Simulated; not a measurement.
# B3As2, r2SCAN: a self-consistent calculation at fixed positions

Program: an electronic-structure code (development build), plane waves with its own PAW datasets. The cell is a known structure type with other elements put in, at an estimated volume. It was generated, and needn't be a real material.

## Input

Lengths are in Å, energies in eV and positions fractional. Keys for the starting density, mixing and convergence are left out.

```yaml
crystal:
  lattice:
    - [1.867047, 3.233819, 0.0]
    - [-1.867047, 3.233819, 0.0]
    - [0.0, 0.0, 5.90064]
  atoms:
    - { symbol: B, position: [0.0, 0.0, 0.0] }
    - { symbol: As, position: [0.3333, 0.3333, 0.235] }
    - { symbol: As, position: [0.6666, 0.6667, 0.765] }
    - { symbol: B, position: [0.3333, 0.3333, 0.635] }
    - { symbol: B, position: [0.6666, 0.6667, 0.365] }
kpoints:
  mp_grid: { grid: [6, 6, 3], shift: [0.0, 0.0, 0.5] }
magnetization:
  spin_polarized: false
scf:
  occupations: { method: fermi_dirac, width: 0.0258 }
  lower_state_search: "off"
hamiltonian:
  pseudopotentials: { kind: paw }
  xc: r2scan
basis:
  ecutwfc: 500
```

## Result

- Free energy: -10191.8523 eV per cell, -2038.3705 eV per atom (its zero depends on the PAW datasets)
- Energy extrapolated to zero smearing: -10191.8502 eV per cell
- Valence electrons: 39
- k-points at the start of the run: 34
- Spin: not polarised

Electrons near each atom are the smooth valence density's integral over a sphere (radii in Å: B 1.15, As 1.40). The spheres may overlap, only waves up to 11 Å⁻¹ are summed, and the values aren't ionic charges.

| Atom | Electrons |
|---|---|
| B 1 | 2.23 |
| As 2 | 14.17 |
| As 3 | 14.17 |
| B 4 | 2.45 |
| B 5 | 2.45 |

Long-wave Fourier components of the smooth valence density, as its integral over the cell times exp(-iG·r), in electrons:

| h k l | d, Å | Re | Im |
|---|---|---|---|
| 0 0 1 | 5.901 | 1.74 | 0.00 |
| 0 1 0 | 3.234 | -10.5 | 0.00 |
| 1 1 0 | 3.234 | -10.5 | 0.00 |
| 1 0 0 | 3.234 | -10.5 | 0.00 |
| 0 0 2 | 2.950 | -18.6 | 0.00 |
| 0 1 1 | 2.836 | -14.2 | 0.00 |
| 0 1 -1 | 2.836 | 16.1 | 0.00 |
| 1 0 1 | 2.836 | -14.1 | 0.00 |
| 1 0 -1 | 2.836 | 16.1 | 0.00 |
| 1 1 1 | 2.836 | 16.1 | 0.00 |
| 1 1 -1 | 2.836 | -14.1 | 0.00 |
| 0 1 2 | 2.179 | 4.75 | 0.00 |
| 0 1 -2 | 2.179 | 11.8 | 0.00 |
| 1 1 2 | 2.179 | 11.8 | 0.00 |

This state isn't known to be the ground state.
